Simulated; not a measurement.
# O6Li7Sb, PBE: a self-consistent calculation at fixed positions

Program: an electronic-structure code (development build), plane waves with its own PAW datasets. The cell is disordered. It was generated, and needn't be a real material.

## Input

Lengths are in Å, energies in eV and positions fractional. Keys for the starting density, mixing and convergence are left out.

```yaml
crystal:
  lattice:
    - [5.745098, 0.285259, 0.012023]
    - [0.513951, 4.338395, -0.056713]
    - [-0.858353, -0.224563, 5.803596]
  atoms:
    - { symbol: O, position: [0.404074, 0.257182, 0.117107] }
    - { symbol: O, position: [0.265255, 0.766257, 0.423608] }
    - { symbol: O, position: [0.846798, 0.170526, 0.88813] }
    - { symbol: Li, position: [0.727399, 0.036548, 0.248727] }
    - { symbol: Li, position: [0.305123, 0.25946, 0.434264] }
    - { symbol: Li, position: [0.070539, 0.802476, 0.680663] }
    - { symbol: O, position: [0.352159, 0.634995, 0.006466] }
    - { symbol: O, position: [0.869527, 0.598185, 0.924294] }
    - { symbol: O, position: [0.830913, 0.282847, 0.555682] }
    - { symbol: Li, position: [0.108401, 0.959342, 0.12401] }
    - { symbol: Li, position: [0.554093, 0.471409, 0.761977] }
    - { symbol: Li, position: [0.574785, 0.576678, 0.310362] }
    - { symbol: Li, position: [0.649405, 0.937952, 0.635011] }
    - { symbol: Sb, position: [0.17056, 0.295254, 0.821016] }
kpoints:
  mp_grid: { grid: [3, 4, 3], shift: [0.0, 0.0, 0.5] }
magnetization:
  spin_polarized: false
scf:
  occupations: { method: fermi_dirac }
  lower_state_search: "off"
hamiltonian:
  pseudopotentials: { kind: paw }
  xc: pbe
basis:
  ecutwfc: 420
```

## Result

- Free energy: -11317.9668 eV per cell, -808.4262 eV per atom (its zero depends on the PAW datasets)
- Energy extrapolated to zero smearing: -11317.8958 eV per cell
- Valence electrons: 72
- k-points at the start of the run: 19
- Spin: not polarised

Electrons near each atom are the smooth valence density's integral over a sphere (radii in Å: O 0.95, Li 1.40, Sb 1.40). The spheres may overlap, only waves up to 11 Å⁻¹ are summed, and the values aren't ionic charges.

| Atom | Electrons |
|---|---|
| O 1 | 5.64 |
| O 2 | 5.56 |
| O 3 | 5.58 |
| Li 4 | 2.89 |
| Li 5 | 3.15 |
| Li 6 | 3.40 |
| O 7 | 5.60 |
| O 8 | 5.52 |
| O 9 | 5.58 |
| Li 10 | 3.45 |
| Li 11 | 3.43 |
| Li 12 | 3.25 |
| Li 13 | 2.95 |
| Sb 14 | 13.48 |

Long-wave Fourier components of the smooth valence density, as the integral over the cell of the density times exp(-iG·r), in electrons:

| h k l | d, Å | Re | Im |
|---|---|---|---|
| 0 0 1 | 5.802 | 10.1 | 11.9 |
| 1 0 0 | 5.618 | 4.22 | -9.29 |
| 1 0 -1 | 4.344 | 3.79 | -16.1 |
| 0 1 0 | 4.304 | -6.34 | -12.0 |
| 1 0 1 | 3.786 | -0.35 | 8.54 |
| 1 1 0 | 3.713 | 4.60 | -0.90 |
| 0 1 -1 | 3.533 | -14.0 | 0.76 |
| 0 1 1 | 3.385 | 3.52 | -8.40 |
| 1 1 -1 | 3.329 | -10.6 | 9.96 |
| 1 -1 0 | 3.181 | 1.52 | 6.80 |
| 1 1 1 | 2.959 | -1.63 | -3.26 |
| 0 0 2 | 2.901 | 3.52 | 8.36 |
| 1 -1 -1 | 2.843 | 15.3 | -0.57 |
| 2 0 0 | 2.809 | -12.4 | 7.11 |

This state isn't known to be the ground state.
